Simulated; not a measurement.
# HfP, a composed functional with spin-orbit coupling: a self-consistent calculation at fixed positions

Program: an electronic-structure code (development build), plane waves with its own PAW datasets. The cell is a known structure type with other elements put in, then strained and with its atoms displaced. It was generated, and needn't be a real material.

## Input

Lengths are in Å, energies in eV and positions fractional. Keys for the starting density, mixing and convergence are left out.

```yaml
crystal:
  lattice:
    - [-0.060483, 2.396952, 2.399367]
    - [2.397646, -0.01109, 2.349974]
    - [2.448351, 2.398264, -0.061795]
  atoms:
    - { symbol: Hf, position: [0.002164, 0.859221, 0.064434] }
    - { symbol: P, position: [0.491725, 0.452338, 0.542421] }
kpoints:
  mp_grid: { grid: [4, 4, 4], shift: [0, 0, 0] }
magnetization:
  noncollinear: true
  spin_orbit: true
scf:
  occupations: { method: fermi_dirac, width: 0.1222 }
hamiltonian:
  pseudopotentials: { kind: paw_fr }
  xc:
    exchange: pbe
    correlation: pbe
    exx: { coeff: 0.41, omega: 0.229 }
basis:
  ecutwfc: 420
```

## Result

The hybrid ran on the mesh above. Its free energy and density were then corrected to a 6×6×6 mesh, by adding the change that a PBE run showed between the two meshes.

- Free energy: -16470.6705 eV per cell, -8235.3352 eV per atom (its zero depends on the PAW datasets)
- Valence electrons: 31
- k-points at the start of the run: 36
- Spin: spinor wavefunctions, with every site's spin moment under 0.01 μB

Electrons near each atom are the smooth valence density's integral over a sphere (radii in Å: Hf 1.40, P 1.39). The spheres may overlap, only waves up to 11 Å⁻¹ are summed, and the values aren't ionic charges.

| Atom | Electrons |
|---|---|
| Hf 1 | 24.74 |
| P 2 | 5.73 |

Long-wave Fourier components of the smooth valence density, as the integral over the cell of the density times exp(-iG·r), in electrons:

| h k l | d, Å | Re | Im |
|---|---|---|---|
| 0 0 1 | 2.838 | 13.8 | -6.18 |
| 1 0 0 | 2.835 | 15.1 | -0.32 |
| 0 1 0 | 2.760 | 8.91 | 12.3 |
| 1 1 1 | 2.743 | 13.1 | 7.27 |
| 0 1 1 | 2.451 | 14.3 | 6.91 |
| 1 1 0 | 2.404 | 10.4 | 11.5 |
| 1 0 1 | 2.403 | 14.3 | -6.15 |
| 1 0 -1 | 1.757 | 9.39 | 3.86 |
| 1 -1 0 | 1.720 | 6.17 | -7.69 |
| 1 1 2 | 1.712 | 9.76 | 0.59 |
| 0 1 -1 | 1.704 | 2.71 | 9.30 |
| 2 1 1 | 1.695 | 8.63 | 4.19 |
| 1 2 1 | 1.678 | 2.08 | 9.24 |
| 1 -1 -1 | 1.493 | 7.09 | -3.65 |

This state isn't known to be the ground state.
